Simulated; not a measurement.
# Ni2Y2Sb4, PBE +U: a self-consistent calculation at fixed positions

Program: an electronic-structure code (development build), plane waves with its own PAW datasets. The cell is a known structure type with other elements put in, at an estimated volume. It was generated, and needn't be a real material.

## Input

Lengths are in Å, energies in eV and positions fractional. Keys for the starting density, mixing and convergence are left out.

```yaml
crystal:
  lattice:
    - [4.431457, 0.0, 0.0]
    - [2.215728, -5.350363, 0.0]
    - [0.0, 0.0, -7.49667]
  atoms:
    - { symbol: Ni, position: [0.78756, 0.42488, 0.75] }
    - { symbol: Ni, position: [0.21244, 0.57512, 0.25] }
    - { symbol: "Y", position: [0.06858, 0.86284, 0.75] }
    - { symbol: "Y", position: [0.93142, 0.13716, 0.25] }
    - { symbol: Sb, position: [0.35706, 0.28588, 0.95022] }
    - { symbol: Sb, position: [0.64294, 0.71412, 0.45022] }
    - { symbol: Sb, position: [0.64294, 0.71412, 0.04978] }
    - { symbol: Sb, position: [0.35706, 0.28588, 0.54978] }
kpoints:
  mp_grid: { grid: [5, 4, 3], shift: [0.5, 0.5, 0.0] }
magnetization:
  spin_polarized: false
scf:
  occupations: { method: fermi_dirac, width: 0.0648 }
  lower_state_search: "off"
hamiltonian:
  pseudopotentials: { kind: paw }
  xc: pbe
  hubbard:
    projectors: all-electron-ortho-atomic
    sites: [{ species: Ni, l: d, u_eff: 5.32 }]
basis:
  ecutwfc: 420
```

## Result

- Free energy: -45313.5494 eV per cell, -5664.1937 eV per atom (its zero depends on the PAW datasets)
- Energy extrapolated to zero smearing: -45313.5030 eV per cell
- Valence electrons: 118
- k-points at the start of the run: 20
- Spin: not polarised

Electrons near each atom are the smooth valence density's integral over a sphere (radii in Å: Ni 1.38, Y 1.40, Sb 1.40). The spheres may overlap, only waves up to 11 Å⁻¹ are summed, and the values aren't ionic charges.

| Atom | Electrons |
|---|---|
| Ni 1 | 17.67 |
| Ni 2 | 17.67 |
| Y 3 | 8.82 |
| Y 4 | 8.82 |
| Sb 5 | 13.13 |
| Sb 6 | 13.13 |
| Sb 7 | 13.13 |
| Sb 8 | 13.13 |

Eigenvalues of the Hubbard occupation matrices (for one spin):

- Ni 1 3d: 0.89 0.91 0.92 0.93 0.93
- Ni 2 3d: 0.89 0.91 0.92 0.93 0.93

Long-wave Fourier components of the smooth valence density, as its integral over the cell times exp(-iG·r), in electrons:

| h k l | d, Å | Re | Im |
|---|---|---|---|
| 0 1 0 | 5.350 | -29.5 | 0.00 |
| 0 1 1 | 4.355 | 16.7 | 0.00 |
| 0 1 -1 | 4.355 | -16.7 | 0.00 |
| 1 1 0 | 4.094 | -7.42 | 0.00 |
| 1 0 0 | 4.094 | -7.42 | 0.00 |
| 0 0 2 | 3.748 | -9.29 | 0.00 |
| 1 1 1 | 3.593 | 13.9 | 0.00 |
| 1 1 -1 | 3.593 | -13.9 | 0.00 |
| 1 0 1 | 3.593 | -13.9 | 0.00 |
| 1 0 -1 | 3.593 | 13.9 | 0.00 |
| 0 1 2 | 3.070 | 11.3 | 0.00 |
| 0 1 -2 | 3.070 | 11.3 | 0.00 |
| 1 -1 0 | 2.779 | 15.3 | 0.00 |
| 1 2 0 | 2.779 | 15.3 | 0.00 |

This state isn't known to be the ground state.
